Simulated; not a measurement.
# Hg2Bi4S8, PBE: a self-consistent calculation at fixed positions

Program: an electronic-structure code (development build), plane waves with its own PAW datasets. The cell is a slab in vacuum. It was generated, and needn't be a real material.

## Input

Lengths are in Å, energies in eV and positions fractional. Keys for the starting density, mixing and convergence are left out.

```yaml
crystal:
  lattice:
    - [12.604266, 0.0, 0.0]
    - [-0.058035, 7.411175, 0.0]
    - [0.0, 0.0, 15.064889]
  atoms:
    - { symbol: Hg, position: [0.046893, 0.919667, 0.152706] }
    - { symbol: Hg, position: [0.513552, 0.49677, 0.022991] }
    - { symbol: Bi, position: [0.367041, 0.031281, 0.113468] }
    - { symbol: Bi, position: [0.682094, 0.809169, 0.190059] }
    - { symbol: Bi, position: [0.160547, 0.449031, 0.208511] }
    - { symbol: Bi, position: [0.871542, 0.37924, 0.100098] }
    - { symbol: S, position: [0.055441, 0.312321, 0.064868] }
    - { symbol: S, position: [0.927066, 0.663765, 0.002161] }
    - { symbol: S, position: [0.179914, 0.755329, 0.113226] }
    - { symbol: S, position: [0.870287, 0.071853, 0.196951] }
    - { symbol: S, position: [0.482673, 0.688864, 0.200382] }
    - { symbol: S, position: [0.61173, 0.128715, 0.104245] }
    - { symbol: S, position: [0.32632, 0.346189, 0.020338] }
    - { symbol: S, position: [0.681476, 0.57357, 0.03092] }
kpoints:
  mp_grid: { grid: [2, 3, 1], shift: [0.0, 0.5, 0.0] }
magnetization:
  spin_polarized: false
scf:
  occupations: { method: fermi_dirac }
  lower_state_search: "off"
hamiltonian:
  pseudopotentials: { kind: paw }
  xc: pbe
basis:
  ecutwfc: 420
```

## Result

- Free energy: -84424.4500 eV per cell, -6030.3179 eV per atom (its zero depends on the PAW datasets)
- Energy extrapolated to zero smearing: -84424.2755 eV per cell
- Valence electrons: 148
- k-points at the start of the run: 4
- Spin: not polarised

Electrons near each atom are the smooth valence density's integral over a sphere (radii in Å: Hg 1.40, Bi 1.40, S 1.32). The spheres may overlap, only waves up to 11 Å⁻¹ are summed, and the values aren't ionic charges.

| Atom | Electrons |
|---|---|
| Hg 1 | 18.68 |
| Hg 2 | 18.64 |
| Bi 3 | 12.50 |
| Bi 4 | 12.56 |
| Bi 5 | 12.62 |
| Bi 6 | 12.73 |
| S 7 | 5.20 |
| S 8 | 4.99 |
| S 9 | 5.40 |
| S 10 | 5.16 |
| S 11 | 5.08 |
| S 12 | 4.99 |
| S 13 | 5.06 |
| S 14 | 5.32 |

Long-wave Fourier components of the smooth valence density, as its integral over the cell times exp(-iG·r), in electrons:

| h k l | d, Å | Re | Im |
|---|---|---|---|
| 0 0 1 | 15.065 | 97.8 | -86.8 |
| 1 0 0 | 12.604 | 2.98 | -0.42 |
| 1 0 1 | 9.667 | -7.59 | -10.6 |
| 1 0 -1 | 9.667 | -1.93 | 13.3 |
| 0 0 2 | 7.532 | 8.87 | -87.6 |
| 0 1 0 | 7.411 | -12.5 | 6.70 |
| 0 1 1 | 6.650 | -7.21 | -9.59 |
| 0 1 -1 | 6.650 | -25.1 | 7.17 |
| 1 0 2 | 6.466 | -21.4 | -6.10 |
| 1 0 -2 | 6.466 | -16.5 | 14.6 |
| 1 -1 0 | 6.411 | 18.4 | -0.33 |
| 1 1 0 | 6.367 | 4.04 | -7.16 |
| 2 0 0 | 6.302 | 20.0 | -10.2 |
| 1 -1 1 | 5.899 | 24.1 | -17.2 |

This state isn't known to be the ground state.
